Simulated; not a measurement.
# Rh4Tb2, PBE: a self-consistent calculation at fixed positions

Program: an electronic-structure code (development build), plane waves with its own PAW datasets. The cell is a known structure type with other elements put in, then strained and with its atoms displaced. It was generated, and needn't be a real material.

## Input

Lengths are in Å, energies in eV and positions fractional. Keys for the starting density, mixing and convergence are left out.

```yaml
crystal:
  lattice:
    - [-0.026939, 3.68191, 3.627302]
    - [3.621768, -0.036632, 3.636996]
    - [3.587392, 3.657226, -0.002255]
  atoms:
    - { symbol: Rh, position: [0.603369, 0.621198, 0.616878] }
    - { symbol: Rh, position: [0.070218, 0.62331, 0.650404] }
    - { symbol: Rh, position: [0.637316, 0.615445, 0.107911] }
    - { symbol: Rh, position: [0.568861, 0.165322, 0.60859] }
    - { symbol: Tb, position: [0.065752, 0.971902, 0.989203] }
    - { symbol: Tb, position: [0.288526, 0.226951, 0.279176] }
kpoints:
  mp_grid: { grid: [4, 4, 4], shift: [0.0, 0.5, 0.5] }
magnetization:
  spin_polarized: false
scf:
  occupations: { method: fermi_dirac }
  lower_state_search: "off"
hamiltonian:
  pseudopotentials: { kind: paw }
  xc: pbe
basis:
  ecutwfc: 420
```

## Result

- Free energy: -45490.9724 eV per cell, -7581.8287 eV per atom (its zero depends on the PAW datasets)
- Energy extrapolated to zero smearing: -45490.2039 eV per cell
- Valence electrons: 106
- k-points at the start of the run: 32
- Spin: not polarised

Electrons near each atom are the smooth valence density's integral over a sphere (radii in Å: Rh 1.40, Tb 1.40). The spheres may overlap, only waves up to 11 Å⁻¹ are summed, and the values aren't ionic charges.

| Atom | Electrons |
|---|---|
| Rh 1 | 16.66 |
| Rh 2 | 16.71 |
| Rh 3 | 16.74 |
| Rh 4 | 16.73 |
| Tb 5 | 17.18 |
| Tb 6 | 17.20 |

Long-wave Fourier components of the smooth valence density, as its integral over the cell times exp(-iG·r), in electrons:

| h k l | d, Å | Re | Im |
|---|---|---|---|
| 0 1 0 | 4.241 | -6.09 | 4.15 |
| 1 0 0 | 4.226 | -9.63 | -1.78 |
| 0 0 1 | 4.188 | -5.90 | 6.55 |
| 1 1 1 | 4.185 | 2.22 | -9.78 |
| 1 0 1 | 3.688 | 5.54 | 2.26 |
| 1 1 0 | 3.633 | -4.07 | -2.51 |
| 0 1 1 | 3.618 | -1.50 | 3.59 |
| 1 -1 0 | 2.604 | 20.1 | -18.3 |
| 0 1 -1 | 2.592 | 20.3 | 9.48 |
| 2 1 1 | 2.584 | 17.8 | -13.7 |
| 1 2 1 | 2.566 | 20.1 | 0.27 |
| 1 1 2 | 2.561 | 19.1 | -6.68 |
| 1 0 -1 | 2.561 | 20.0 | -5.01 |
| 1 -1 1 | 2.229 | 16.1 | -17.9 |

This state isn't known to be the ground state.
